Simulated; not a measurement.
# AgAsSe2, PBE: a self-consistent calculation at fixed positions

Program: an electronic-structure code (development build), plane waves with its own PAW datasets. The cell is strained, with displaced atoms. It was generated, and needn't be a real material.

## Input

Lengths are in Å, energies in eV and positions fractional. Keys for the starting density, mixing and convergence are left out.

```yaml
crystal:
  lattice:
    - [3.849436, 0.028633, -0.04624]
    - [-1.899921, 3.308829, 0.000879]
    - [-1.996672, 1.048842, 6.540807]
  atoms:
    - { symbol: Ag, position: [0.682292, 0.577412, 0.526287] }
    - { symbol: As, position: [0.008286, 0.999764, 0.967432] }
    - { symbol: Se, position: [0.211873, 0.73049, 0.798006] }
    - { symbol: Se, position: [0.801273, 0.248932, 0.248873] }
kpoints:
  mp_grid: { grid: [6, 6, 3], shift: [0.0, 0.5, 0.0] }
magnetization:
  spin_polarized: false
scf:
  occupations: { method: fermi_dirac }
  lower_state_search: "off"
hamiltonian:
  pseudopotentials: { kind: paw }
  xc: pbe
basis:
  ecutwfc: 420
```

## Result

- Free energy: -23383.6715 eV per cell, -5845.9179 eV per atom (its zero depends on the PAW datasets)
- Energy extrapolated to zero smearing: -23383.6649 eV per cell
- Valence electrons: 66
- k-points at the start of the run: 54
- Spin: not polarised

Electrons near each atom are the smooth valence density's integral over a sphere (radii in Å: Ag 1.40, As 1.40, Se 1.40). The spheres may overlap, only waves up to 11 Å⁻¹ are summed, and the values aren't ionic charges.

| Atom | Electrons |
|---|---|
| Ag 1 | 18.13 |
| As 2 | 14.03 |
| Se 3 | 15.43 |
| Se 4 | 14.90 |

Long-wave Fourier components of the smooth valence density, as the integral over the cell of the density times exp(-iG·r), in electrons:

| h k l | d, Å | Re | Im |
|---|---|---|---|
| 0 0 1 | 6.523 | 0.63 | 4.82 |
| 1 0 0 | 3.288 | 11.4 | 11.5 |
| 0 1 0 | 3.283 | -2.63 | 6.22 |
| 1 -1 -1 | 3.271 | -10.0 | 3.37 |
| 0 0 2 | 3.262 | 1.37 | 6.10 |
| 1 0 -1 | 3.198 | -3.02 | -15.8 |
| 0 1 1 | 3.134 | -1.82 | -3.99 |
| 1 -1 0 | 3.121 | -1.18 | -6.24 |
| 0 1 -1 | 2.766 | 40.1 | -1.43 |
| 1 -1 -2 | 2.759 | 37.0 | -4.65 |
| 1 0 1 | 2.730 | 32.0 | -13.7 |
| 1 0 -2 | 2.581 | -10.1 | 1.46 |
| 0 1 2 | 2.517 | -4.02 | 12.6 |
| 1 -1 1 | 2.510 | 2.58 | 9.01 |

This state isn't known to be the ground state.
